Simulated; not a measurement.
# O2EuRb, a composed functional: a self-consistent calculation at fixed positions

Program: an electronic-structure code (development build), plane waves with its own PAW datasets. The cell is a known structure type with other elements put in, at an estimated volume. It was generated, and needn't be a real material.

## Input

Lengths are in Å, energies in eV and positions fractional. Keys for the starting density, mixing and convergence are left out.

```yaml
crystal:
  lattice:
    - [1.770012, 3.065743, 0.0]
    - [-1.770012, 3.065743, 0.0]
    - [0.0, -2.043829, 6.654699]
  atoms:
    - { symbol: O, position: [0.223, 0.223, 0.669] }
    - { symbol: O, position: [0.777, 0.777, 0.331] }
    - { symbol: Eu, position: [0.5, 0.5, 0.5], spin: 7.0 }
    - { symbol: Rb, position: [0.0, 0.0, 0.0] }
kpoints:
  mp_grid: { grid: [6, 6, 3], shift: [0, 0, 0] }
magnetization:
  spin_polarized: true
scf:
  occupations: { method: fermi_dirac, width: 0.0438 }
hamiltonian:
  pseudopotentials: { kind: paw }
  xc:
    exchange: pbe
    correlation: pbe
    exx: { coeff: 0.32, omega: 0.257 }
basis:
  ecutwfc: 420
```

## Result

- Free energy: -13178.5110 eV per cell, -3294.6277 eV per atom (its zero depends on the PAW datasets)
- Energy extrapolated to zero smearing: -13178.5110 eV per cell
- Valence electrons: 38
- k-points at the start of the run: 34
- Spin: collinear
- Total spin moment of the cell: about 6.0 μB

Electrons near each atom are the smooth valence density's integral over a sphere (radii in Å: O 0.95, Eu 1.40, Rb 1.40). The spheres may overlap, only waves up to 11 Å⁻¹ are summed, and the values aren't ionic charges. The spin moments are the program's own, from other spheres that don't overlap.

| Atom | Electrons | Spin moment, μB |
|---|---|---|
| O 1 | 5.71 | -0.04 |
| O 2 | 5.71 | -0.04 |
| Eu 3 | 14.76 | 5.91 |
| Rb 4 | 7.50 | 0.00 |

Long-wave Fourier components of the smooth valence density, as its integral over the cell times exp(-iG·r), in electrons:

| h k l | d, Å | Re | Im |
|---|---|---|---|
| 0 0 1 | 6.655 | -13.0 | 0.00 |
| 0 0 2 | 3.327 | 9.85 | 0.00 |
| 0 1 0 | 3.030 | -3.79 | 0.00 |
| 1 0 0 | 3.030 | -3.79 | 0.00 |
| 1 1 -1 | 3.030 | -3.79 | 0.00 |
| 0 1 -1 | 2.931 | 4.79 | 0.00 |
| 1 0 -1 | 2.931 | 4.79 | 0.00 |
| 1 1 0 | 2.931 | 4.79 | 0.00 |
| 0 1 1 | 2.612 | 18.3 | 0.00 |
| 1 1 -2 | 2.612 | 18.3 | 0.00 |
| 1 0 1 | 2.612 | 18.3 | 0.00 |
| 0 1 -2 | 2.432 | 1.03 | 0.00 |
| 1 1 1 | 2.432 | 1.03 | 0.00 |
| 1 0 -2 | 2.432 | 1.03 | 0.00 |

This state isn't known to be the ground state.
